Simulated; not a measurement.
# Ho4In2Ge4, a composed functional: a self-consistent calculation at fixed positions

Program: an electronic-structure code (development build), plane waves with its own PAW datasets. The cell matches entry 4000653 of the Crystallography Open Database, at 1.050 times its volume per atom.

## Input

Lengths are in Å, energies in eV and positions fractional. Keys for the starting density, mixing and convergence are left out.

```yaml
crystal:
  lattice:
    - [7.363515, 0.0, 0.0]
    - [0.0, 7.363515, 0.0]
    - [0.0, 0.0, 4.221646]
  atoms:
    - { symbol: Ho, position: [0.17773, 0.67773, 0.5] }
    - { symbol: Ho, position: [0.32227, 0.17773, 0.5] }
    - { symbol: Ho, position: [0.82227, 0.32227, 0.5] }
    - { symbol: Ho, position: [0.67773, 0.82227, 0.5] }
    - { symbol: In, position: [0.0, 0.0, 0.0] }
    - { symbol: In, position: [0.5, 0.5, 0.0] }
    - { symbol: Ge, position: [0.37749, 0.87749, 0.0] }
    - { symbol: Ge, position: [0.12251, 0.37749, 0.0] }
    - { symbol: Ge, position: [0.62251, 0.12251, 0.0] }
    - { symbol: Ge, position: [0.87749, 0.62251, 0.0] }
kpoints:
  mp_grid: { grid: [3, 3, 4], shift: [0.0, 0.0, 0.5] }
magnetization:
  spin_polarized: false
scf:
  occupations: { method: fermi_dirac }
  lower_state_search: "off"
hamiltonian:
  pseudopotentials: { kind: paw }
  xc: { exchange: { pbe: 0.6, b88: 0.4 }, correlation: lyp }
basis:
  ecutwfc: 420
```

## Result

- Free energy: -73687.8436 eV per cell, -7368.7844 eV per atom (its zero depends on the PAW datasets)
- Energy extrapolated to zero smearing: -73686.4893 eV per cell
- Valence electrons: 166
- k-points at the start of the run: 6
- Spin: not polarised

Electrons near each atom are the smooth valence density's integral over a sphere (radii in Å: Ho 1.40, In 1.40, Ge 1.40). The spheres may overlap, only waves up to 11 Å⁻¹ are summed, and the values aren't ionic charges.

| Atom | Electrons |
|---|---|
| Ho 1 | 19.00 |
| Ho 2 | 19.00 |
| Ho 3 | 19.00 |
| Ho 4 | 19.00 |
| In 5 | 11.46 |
| In 6 | 11.46 |
| Ge 7 | 13.13 |
| Ge 8 | 13.13 |
| Ge 9 | 13.13 |
| Ge 10 | 13.13 |

Long-wave Fourier components of the smooth valence density, as its integral over the cell times exp(-iG·r), in electrons:

| h k l | d, Å | Re | Im |
|---|---|---|---|
| 1 1 0 | 5.207 | -17.6 | 0.00 |
| 1 -1 0 | 5.207 | -17.6 | 0.00 |
| 0 0 1 | 4.222 | -0.80 | 0.00 |
| 0 2 0 | 3.682 | -18.7 | 0.00 |
| 2 0 0 | 3.682 | -18.7 | 0.00 |
| 1 2 0 | 3.293 | -12.2 | 0.00 |
| 1 -2 0 | 3.293 | 12.2 | 0.00 |
| 2 1 0 | 3.293 | 12.2 | 0.00 |
| 2 -1 0 | 3.293 | -12.2 | 0.00 |
| 1 1 1 | 3.279 | 6.35 | 0.00 |
| 1 1 -1 | 3.279 | 6.35 | 0.00 |
| 1 -1 1 | 3.279 | 6.35 | 0.00 |
| 1 -1 -1 | 3.279 | 6.35 | 0.00 |
| 0 2 1 | 2.775 | 46.8 | 0.00 |

This state isn't known to be the ground state.
